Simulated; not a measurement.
# KF6RhRb2, PBE: a self-consistent calculation at fixed positions

Program: an electronic-structure code (development build), plane waves with its own PAW datasets. The cell matches entry 1539954 of the Crystallography Open Database, at 0.970 times its volume per atom.

## Input

Lengths are in Å, energies in eV and positions fractional. Keys for the starting density, mixing and convergence are left out.

```yaml
crystal:
  lattice:
    - [0.0, 4.393501, 4.393501]
    - [4.393501, 0.0, 4.393501]
    - [4.393501, 4.393501, 0.0]
  atoms:
    - { symbol: K, position: [0.5, 0.5, 0.5] }
    - { symbol: F, position: [0.776, 0.224, 0.224] }
    - { symbol: F, position: [0.224, 0.776, 0.224] }
    - { symbol: F, position: [0.224, 0.776, 0.776] }
    - { symbol: F, position: [0.776, 0.224, 0.776] }
    - { symbol: F, position: [0.224, 0.224, 0.776] }
    - { symbol: F, position: [0.776, 0.776, 0.224] }
    - { symbol: Rh, position: [0.0, 0.0, 0.0] }
    - { symbol: Rb, position: [0.25, 0.25, 0.25] }
    - { symbol: Rb, position: [0.75, 0.75, 0.75] }
kpoints:
  mp_grid: { grid: [4, 4, 4], shift: [0.0, 0.0, 0.0] }
magnetization:
  spin_polarized: false
scf:
  occupations: { method: cold, width: 0.1773 }
  lower_state_search: "off"
hamiltonian:
  pseudopotentials: { kind: paw }
  xc: pbe
basis:
  ecutwfc: 420
```

## Result

- Free energy: -19332.4428 eV per cell, -1933.2443 eV per atom (its zero depends on the PAW datasets)
- Energy extrapolated to zero smearing: -19332.4428 eV per cell
- Valence electrons: 86
- k-points at the start of the run: 8
- Spin: not polarised

Electrons near each atom are the smooth valence density's integral over a sphere (radii in Å: K 1.40, F 0.96, Rh 1.40, Rb 1.40). The spheres may overlap, only waves up to 11 Å⁻¹ are summed, and the values aren't ionic charges.

| Atom | Electrons |
|---|---|
| K 1 | 7.99 |
| F 2 | 6.72 |
| F 3 | 6.72 |
| F 4 | 6.72 |
| F 5 | 6.72 |
| F 6 | 6.72 |
| F 7 | 6.72 |
| Rh 8 | 16.79 |
| Rb 9 | 7.45 |
| Rb 10 | 7.45 |

Long-wave Fourier components of the smooth valence density, as its integral over the cell times exp(-iG·r), in electrons:

| h k l | d, Å | Re | Im |
|---|---|---|---|
| 0 1 0 | 5.073 | 13.3 | 0.00 |
| 1 0 0 | 5.073 | 13.3 | 0.00 |
| 1 1 1 | 5.073 | 13.3 | 0.00 |
| 0 0 1 | 5.073 | 13.3 | 0.00 |
| 0 1 1 | 4.394 | 21.2 | 0.00 |
| 1 0 1 | 4.394 | 21.2 | 0.00 |
| 1 1 0 | 4.394 | 21.2 | 0.00 |
| 1 1 2 | 3.107 | 14.7 | 0.00 |
| 1 2 1 | 3.107 | 14.7 | 0.00 |
| 1 -1 0 | 3.107 | 14.7 | 0.00 |
| 2 1 1 | 3.107 | 14.7 | 0.00 |
| 0 1 -1 | 3.107 | 14.7 | 0.00 |
| 1 0 -1 | 3.107 | 14.7 | 0.00 |
| 0 1 2 | 2.649 | 3.47 | 0.00 |

This state isn't known to be the ground state.
